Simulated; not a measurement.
# O10Sr2CsTa3, PBE: a self-consistent calculation at fixed positions

Program: an electronic-structure code (development build), plane waves with its own PAW datasets. The cell matches entry 1526809 of the Crystallography Open Database, at 1.000 times its volume per atom.

## Input

Lengths are in Å, energies in eV and positions fractional. Keys for the starting density, mixing and convergence are left out.

```yaml
crystal:
  lattice:
    - [3.899, 0.0, 0.0]
    - [0.0, 3.899, 0.0]
    - [0.0, 0.0, 15.5359]
  atoms:
    - { symbol: O, position: [0.0, 0.5, 0.257] }
    - { symbol: O, position: [0.5, 0.0, 0.257] }
    - { symbol: O, position: [0.0, 0.5, 0.743] }
    - { symbol: O, position: [0.5, 0.0, 0.743] }
    - { symbol: Sr, position: [0.5, 0.5, 0.1442] }
    - { symbol: Sr, position: [0.5, 0.5, 0.8558] }
    - { symbol: O, position: [0.0, 0.0, 0.396] }
    - { symbol: O, position: [0.0, 0.0, 0.604] }
    - { symbol: Cs, position: [0.5, 0.5, 0.5] }
    - { symbol: Ta, position: [0.0, 0.0, 0.2832] }
    - { symbol: Ta, position: [0.0, 0.0, 0.7168] }
    - { symbol: O, position: [0.0, 0.0, 0.128] }
    - { symbol: O, position: [0.0, 0.0, 0.872] }
    - { symbol: O, position: [0.0, 0.5, 0.0] }
    - { symbol: O, position: [0.5, 0.0, 0.0] }
    - { symbol: Ta, position: [0.0, 0.0, 0.0] }
kpoints:
  mp_grid: { grid: [5, 5, 2], shift: [0.0, 0.0, 0.0] }
magnetization:
  spin_polarized: false
scf:
  occupations: { method: fermi_dirac, width: 0.0364 }
  lower_state_search: "off"
hamiltonian:
  pseudopotentials: { kind: paw }
  xc: pbe
basis:
  ecutwfc: 420
```

## Result

- Free energy: -48252.1297 eV per cell, -3015.7581 eV per atom (its zero depends on the PAW datasets)
- Energy extrapolated to zero smearing: -48252.1297 eV per cell
- Valence electrons: 128
- k-points at the start of the run: 12
- Spin: not polarised

Electrons near each atom are the smooth valence density's integral over a sphere (radii in Å: O 0.95, Sr 1.40, Cs 1.40, Ta 1.40). The spheres may overlap, only waves up to 11 Å⁻¹ are summed, and the values aren't ionic charges.

| Atom | Electrons |
|---|---|
| O 1 | 5.81 |
| O 2 | 5.81 |
| O 3 | 5.81 |
| O 4 | 5.81 |
| Sr 5 | 8.06 |
| Sr 6 | 8.06 |
| O 7 | 5.77 |
| O 8 | 5.77 |
| Cs 9 | 6.70 |
| Ta 10 | 12.18 |
| Ta 11 | 12.18 |
| O 12 | 5.72 |
| O 13 | 5.72 |
| O 14 | 5.84 |
| O 15 | 5.84 |
| Ta 16 | 12.15 |

Long-wave Fourier components of the smooth valence density, as its integral over the cell times exp(-iG·r), in electrons:

| h k l | d, Å | Re | Im |
|---|---|---|---|
| 0 0 1 | 15.536 | 20.3 | 0.00 |
| 0 0 2 | 7.768 | -15.1 | 0.00 |
| 0 0 3 | 5.179 | 11.8 | 0.00 |
| 0 1 0 | 3.899 | 28.7 | 0.00 |
| 1 0 0 | 3.899 | 28.7 | 0.00 |
| 0 0 4 | 3.884 | 24.3 | 0.00 |
| 0 1 1 | 3.782 | 0.79 | 0.00 |
| 0 1 -1 | 3.782 | 0.79 | 0.00 |
| 1 0 1 | 3.782 | 0.79 | 0.00 |
| 1 0 -1 | 3.782 | 0.79 | 0.00 |
| 0 1 2 | 3.485 | -5.21 | 0.00 |
| 0 1 -2 | 3.485 | -5.21 | 0.00 |
| 1 0 2 | 3.485 | -5.21 | 0.00 |
| 1 0 -2 | 3.485 | -5.21 | 0.00 |

This state isn't known to be the ground state.
